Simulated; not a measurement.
# Tl4Pb2Hf2S8, PBE: a self-consistent calculation at fixed positions

Program: an electronic-structure code (development build), plane waves with its own PAW datasets. The cell is strained, with displaced atoms. It was generated, and needn't be a real material.

## Input

Lengths are in Å, energies in eV and positions fractional. Keys for the starting density, mixing and convergence are left out.

```yaml
crystal:
  lattice:
    - [0.126396, 8.015206, 0.093377]
    - [7.659343, -3.888748, -0.024818]
    - [2.192575, -0.037889, -6.453017]
  atoms:
    - { symbol: Tl, position: [0.619403, 0.494743, 0.765861] }
    - { symbol: Tl, position: [0.10963, 0.49722, 0.741538] }
    - { symbol: Tl, position: [0.392553, 0.498288, 0.214] }
    - { symbol: Tl, position: [0.863854, 0.491958, 0.281656] }
    - { symbol: Pb, position: [0.616545, 0.021105, 0.72022] }
    - { symbol: Pb, position: [0.34879, 0.968645, 0.265689] }
    - { symbol: Hf, position: [0.128344, 0.008243, 0.755432] }
    - { symbol: Hf, position: [0.89047, 0.011477, 0.236891] }
    - { symbol: S, position: [0.192069, 0.177756, 0.999514] }
    - { symbol: S, position: [0.001212, 0.815525, 0.50281] }
    - { symbol: S, position: [0.798367, 0.808095, 0.979973] }
    - { symbol: S, position: [0.98137, 0.192746, 0.488924] }
    - { symbol: S, position: [0.435289, 0.227036, 0.543926] }
    - { symbol: S, position: [0.223296, 0.79396, 0.954021] }
    - { symbol: S, position: [0.566332, 0.769341, 0.487439] }
    - { symbol: S, position: [0.762513, 0.192038, 0.062191] }
kpoints:
  mp_grid: { grid: [3, 3, 3], shift: [0.0, 0.0, 0.5] }
magnetization:
  spin_polarized: false
scf:
  occupations: { method: fermi_dirac }
  lower_state_search: "off"
hamiltonian:
  pseudopotentials: { kind: paw }
  xc: pbe
basis:
  ecutwfc: 420
```

## Result

- Free energy: -108261.7618 eV per cell, -6766.3601 eV per atom (its zero depends on the PAW datasets)
- Energy extrapolated to zero smearing: -108261.7613 eV per cell
- Valence electrons: 180
- k-points at the start of the run: 14
- Spin: not polarised

Electrons near each atom are the smooth valence density's integral over a sphere (radii in Å: Tl 1.40, Pb 1.40, Hf 1.40, S 1.32). The spheres may overlap, only waves up to 11 Å⁻¹ are summed, and the values aren't ionic charges.

| Atom | Electrons |
|---|---|
| Tl 1 | 11.21 |
| Tl 2 | 11.15 |
| Tl 3 | 11.17 |
| Tl 4 | 11.16 |
| Pb 5 | 11.88 |
| Pb 6 | 11.88 |
| Hf 7 | 24.08 |
| Hf 8 | 24.09 |
| S 9 | 5.49 |
| S 10 | 5.41 |
| S 11 | 5.34 |
| S 12 | 5.39 |
| S 13 | 5.38 |
| S 14 | 5.40 |
| S 15 | 5.27 |
| S 16 | 5.44 |

Long-wave Fourier components of the smooth valence density, as its integral over the cell times exp(-iG·r), in electrons:

| h k l | d, Å | Re | Im |
|---|---|---|---|
| 0 1 0 | 7.315 | 39.1 | -3.15 |
| 1 0 0 | 7.138 | 23.3 | -0.94 |
| 1 -1 0 | 6.920 | 23.2 | -3.05 |
| 0 0 1 | 6.458 | -0.22 | 1.25 |
| 0 1 1 | 5.858 | 1.27 | -0.07 |
| 1 -1 -1 | 5.183 | -15.1 | 2.58 |
| 1 0 1 | 5.149 | 21.1 | -4.93 |
| 1 0 -1 | 4.495 | -14.7 | 0.27 |
| 1 -1 1 | 4.364 | 23.2 | 0.45 |
| 1 1 0 | 4.235 | 22.5 | -6.58 |
| 0 1 -1 | 4.219 | -0.22 | 0.51 |
| 1 -2 0 | 4.099 | 12.6 | 1.58 |
| 1 1 1 | 4.072 | 18.1 | -6.30 |
| 1 -2 -1 | 4.005 | -20.4 | -4.17 |

This state isn't known to be the ground state.
